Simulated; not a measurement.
# Pb2Ti2O6, r2SCAN +U: a self-consistent calculation at fixed positions

Program: an electronic-structure code (development build), plane waves with its own PAW datasets. The cell matches entry 2107534 of the Crystallography Open Database, at 0.972 times its volume per atom.

## Input

Lengths are in Å, energies in eV and positions fractional. Keys for the starting density, mixing and convergence are left out.

```yaml
crystal:
  lattice:
    - [3.93654732, 3.93654732, 0.0]
    - [0.0, 3.93654732, 3.93654732]
    - [3.93654732, 0.0, 3.93654732]
  atoms:
    - { symbol: Pb, position: [0.0, 0.0, 0.0] }
    - { symbol: Pb, position: [0.5, 0.5, 0.5] }
    - { symbol: Ti, position: [0.25, 0.25, 0.25] }
    - { symbol: Ti, position: [0.75, 0.75, 0.75] }
    - { symbol: O, position: [0.0, 0.5, 0.0] }
    - { symbol: O, position: [0.5, 0.0, 0.5] }
    - { symbol: O, position: [0.0, 0.0, 0.5] }
    - { symbol: O, position: [0.5, 0.5, 0.0] }
    - { symbol: O, position: [0.0, 0.5, 0.5] }
    - { symbol: O, position: [0.5, 0.0, 0.0] }
kpoints:
  mp_grid: { grid: [4, 4, 4], shift: [0.0, 0.0, 0.0] }
magnetization:
  spin_polarized: true
scf:
  occupations: { method: methfessel_paxton, width: 0.2275 }
hamiltonian:
  pseudopotentials: { kind: paw }
  xc: r2scan
  hubbard:
    projectors: all-electron-ortho-atomic
    sites:
      - { species: Ti, l: d, u_eff: 2.44 }
      - { species: O, l: p, u_eff: 4.15 }
basis:
  ecutwfc: 500
```

## Result

- Free energy: -32257.4693 eV per cell, -3225.7469 eV per atom (its zero depends on the PAW datasets)
- Energy extrapolated to zero smearing: -32257.4693 eV per cell
- Valence electrons: 88
- k-points at the start of the run: 8
- Spin: collinear, with every site's spin moment under 0.01 μB

Electrons near each atom are the smooth valence density's integral over a sphere (radii in Å: Pb 1.40, Ti 1.40, O 0.95). The spheres may overlap, only waves up to 11 Å⁻¹ are summed, and the values aren't ionic charges.

| Atom | Electrons |
|---|---|
| Pb 1 | 11.74 |
| Pb 2 | 11.74 |
| Ti 3 | 11.71 |
| Ti 4 | 11.71 |
| O 5 | 5.81 |
| O 6 | 5.81 |
| O 7 | 5.81 |
| O 8 | 5.81 |
| O 9 | 5.81 |
| O 10 | 5.81 |

Long-wave Fourier components of the smooth valence density, as its integral over the cell times exp(-iG·r), in electrons:

| h k l | d, Å | Re | Im |
|---|---|---|---|
| 0 1 1 | 3.937 | -8.62 | 0.00 |
| 1 0 1 | 3.937 | -8.62 | 0.00 |
| 1 1 0 | 3.937 | -8.62 | 0.00 |
| 0 1 -1 | 2.784 | 18.2 | 0.00 |
| 1 0 -1 | 2.784 | 18.2 | 0.00 |
| 1 1 2 | 2.784 | 18.2 | 0.00 |
| 1 2 1 | 2.784 | 18.2 | 0.00 |
| 1 -1 0 | 2.784 | 18.2 | 0.00 |
| 2 1 1 | 2.784 | 18.2 | 0.00 |
| 0 0 2 | 2.273 | 21.5 | 0.00 |
| 0 2 0 | 2.273 | 21.5 | 0.00 |
| 2 0 0 | 2.273 | 21.5 | 0.00 |
| 2 2 2 | 2.273 | 21.5 | 0.00 |
| 0 2 2 | 1.968 | 35.7 | 0.00 |

This state isn't known to be the ground state.
